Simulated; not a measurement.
# Ba2YCu3O7, PBE +U: a self-consistent calculation at fixed positions

Program: an electronic-structure code (development build), plane waves with its own PAW datasets. The cell matches entry 1001456 of the Crystallography Open Database, at 1.021 times its volume per atom.

## Input

Lengths are in Å, energies in eV and positions fractional. Keys for the starting density, mixing and convergence are left out.

```yaml
crystal:
  lattice:
    - [3.84328834, 0.0, 0.0]
    - [0.0, 3.90975334, 0.0]
    - [0.0, 0.0, 11.73671217]
  atoms:
    - { symbol: Ba, position: [0.5, 0.5, 0.1841], spin: 0.0 }
    - { symbol: Ba, position: [0.5, 0.5, 0.8159], spin: 0.0 }
    - { symbol: "Y", position: [0.5, 0.5, 0.5], spin: 0.0 }
    - { symbol: Cu, position: [0.0, 0.0, 0.0], spin: 1.0 }
    - { symbol: Cu, position: [0.0, 0.0, 0.3547], spin: 1.0 }
    - { symbol: Cu, position: [0.0, 0.0, 0.6453], spin: 1.0 }
    - { symbol: O, position: [0.0, 0.0, 0.1587], spin: 0.0 }
    - { symbol: O, position: [0.0, 0.0, 0.8413], spin: 0.0 }
    - { symbol: O, position: [0.5, 0.0, 0.3768], spin: 0.0 }
    - { symbol: O, position: [0.5, 0.0, 0.6232], spin: 0.0 }
    - { symbol: O, position: [0.0, 0.5, 0.3776], spin: 0.0 }
    - { symbol: O, position: [0.0, 0.5, 0.6224], spin: 0.0 }
    - { symbol: O, position: [0.0, 0.5, 0.0], spin: 0.0 }
kpoints:
  mp_grid: { grid: [5, 5, 2], shift: [0.5, 0.0, 0.5] }
magnetization:
  spin_polarized: true
scf:
  occupations: { method: fermi_dirac }
  lower_state_search: "off"
hamiltonian:
  pseudopotentials: { kind: paw }
  xc: pbe
  hubbard:
    projectors: all-electron-ortho-atomic
    sites: [{ species: Cu, l: d, u_eff: 4.35 }]
basis:
  ecutwfc: 420
```

## Result

- Free energy: -39598.5841 eV per cell, -3046.0449 eV per atom (its zero depends on the PAW datasets)
- Energy extrapolated to zero smearing: -39598.5236 eV per cell
- Valence electrons: 130
- k-points at the start of the run: 9
- Spin: collinear, with every site's spin moment under 0.01 μB

Electrons near each atom are the smooth valence density's integral over a sphere (radii in Å: Ba 1.40, Y 1.40, Cu 1.40, O 0.95). The spheres may overlap, only waves up to 11 Å⁻¹ are summed, and the values aren't ionic charges.

| Atom | Electrons |
|---|---|
| Ba 1 | 7.38 |
| Ba 2 | 7.38 |
| Y 3 | 8.91 |
| Cu 4 | 19.32 |
| Cu 5 | 19.10 |
| Cu 6 | 19.10 |
| O 7 | 5.61 |
| O 8 | 5.61 |
| O 9 | 5.67 |
| O 10 | 5.67 |
| O 11 | 5.66 |
| O 12 | 5.66 |
| O 13 | 5.58 |

Long-wave Fourier components of the smooth valence density, as its integral over the cell times exp(-iG·r), in electrons:

| h k l | d, Å | Re | Im |
|---|---|---|---|
| 0 0 1 | 11.737 | -11.7 | 0.00 |
| 0 0 2 | 5.868 | 8.98 | 0.00 |
| 0 0 3 | 3.912 | 37.5 | 0.00 |
| 0 1 0 | 3.910 | 35.9 | 0.00 |
| 1 0 0 | 3.843 | 46.3 | 0.00 |
| 0 1 1 | 3.709 | -0.45 | 0.00 |
| 0 1 -1 | 3.709 | -0.45 | 0.00 |
| 1 0 1 | 3.652 | 9.59 | 0.00 |
| 1 0 -1 | 3.652 | 9.59 | 0.00 |
| 0 1 2 | 3.254 | -1.75 | 0.00 |
| 0 1 -2 | 3.254 | -1.75 | 0.00 |
| 1 0 2 | 3.215 | 7.87 | 0.00 |
| 1 0 -2 | 3.215 | 7.87 | 0.00 |
| 0 0 4 | 2.934 | -25.4 | 0.00 |

This state isn't known to be the ground state.
